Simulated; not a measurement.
# CaClH, r2SCAN: a self-consistent calculation at fixed positions

Program: an electronic-structure code (development build), plane waves with its own PAW datasets. The system is an isolated atom, molecule or cluster in a periodic box.

## Input

Lengths are in Å, energies in eV and positions fractional. Keys for the starting density, mixing and convergence are left out.

```yaml
crystal:
  lattice:
    - [13.279475, 0.0, 0.0]
    - [0.0, 13.279475, 0.0]
    - [0.0, 0.0, 13.279475]
  atoms:
    - { symbol: Ca, position: [0.5, 0.5, 0.5] }
    - { symbol: Cl, position: [0.656326019, 0.5, 0.60844813] }
    - { symbol: H, position: [0.374508109, 0.5, 0.587057555] }
kpoints:
  mp_grid: { grid: [1, 1, 1], shift: [0.0, 0.0, 0.0] }
magnetization:
  spin_polarized: false
scf:
  occupations: { method: fermi_dirac }
  lower_state_search: "off"
hamiltonian:
  pseudopotentials: { kind: paw }
  xc: r2scan
basis:
  ecutwfc: 500
```

## Result

- Free energy: -2922.6118 eV per cell, -974.2039 eV per atom (its zero depends on the PAW datasets)
- Energy extrapolated to zero smearing: -2922.6118 eV per cell
- Valence electrons: 18
- k-points at the start of the run: 1
- Spin: not polarised

Electrons near each atom are the smooth valence density's integral over a sphere (radii in Å: Ca 1.40, Cl 1.28, H 0.66). The spheres may overlap, only waves up to 11 Å⁻¹ are summed, and the values aren't ionic charges.

| Atom | Electrons |
|---|---|
| Ca 1 | 8.40 |
| Cl 2 | 6.21 |
| H 3 | 0.62 |

Long-wave Fourier components of the smooth valence density, as its integral over the cell times exp(-iG·r), in electrons:

| h k l | d, Å | Re | Im |
|---|---|---|---|
| 0 0 1 | 13.280 | -15.6 | 5.41 |
| 0 1 0 | 13.280 | -17.4 | 0.00 |
| 1 0 0 | 13.280 | -13.7 | 5.01 |
| 0 1 1 | 9.390 | 15.1 | -5.19 |
| 0 1 -1 | 9.390 | 15.1 | 5.19 |
| 1 0 1 | 9.390 | 9.18 | -6.73 |
| 1 0 -1 | 9.390 | 15.4 | -0.61 |
| 1 1 0 | 9.390 | 13.3 | -4.80 |
| 1 -1 0 | 9.390 | 13.3 | -4.80 |
| 1 1 1 | 7.667 | -8.96 | 6.45 |
| 1 1 -1 | 7.667 | -14.9 | 0.59 |
| 1 -1 1 | 7.667 | -8.96 | 6.45 |
| 1 -1 -1 | 7.667 | -14.9 | 0.59 |
| 0 0 2 | 6.640 | 10.1 | -7.60 |

This state isn't known to be the ground state.
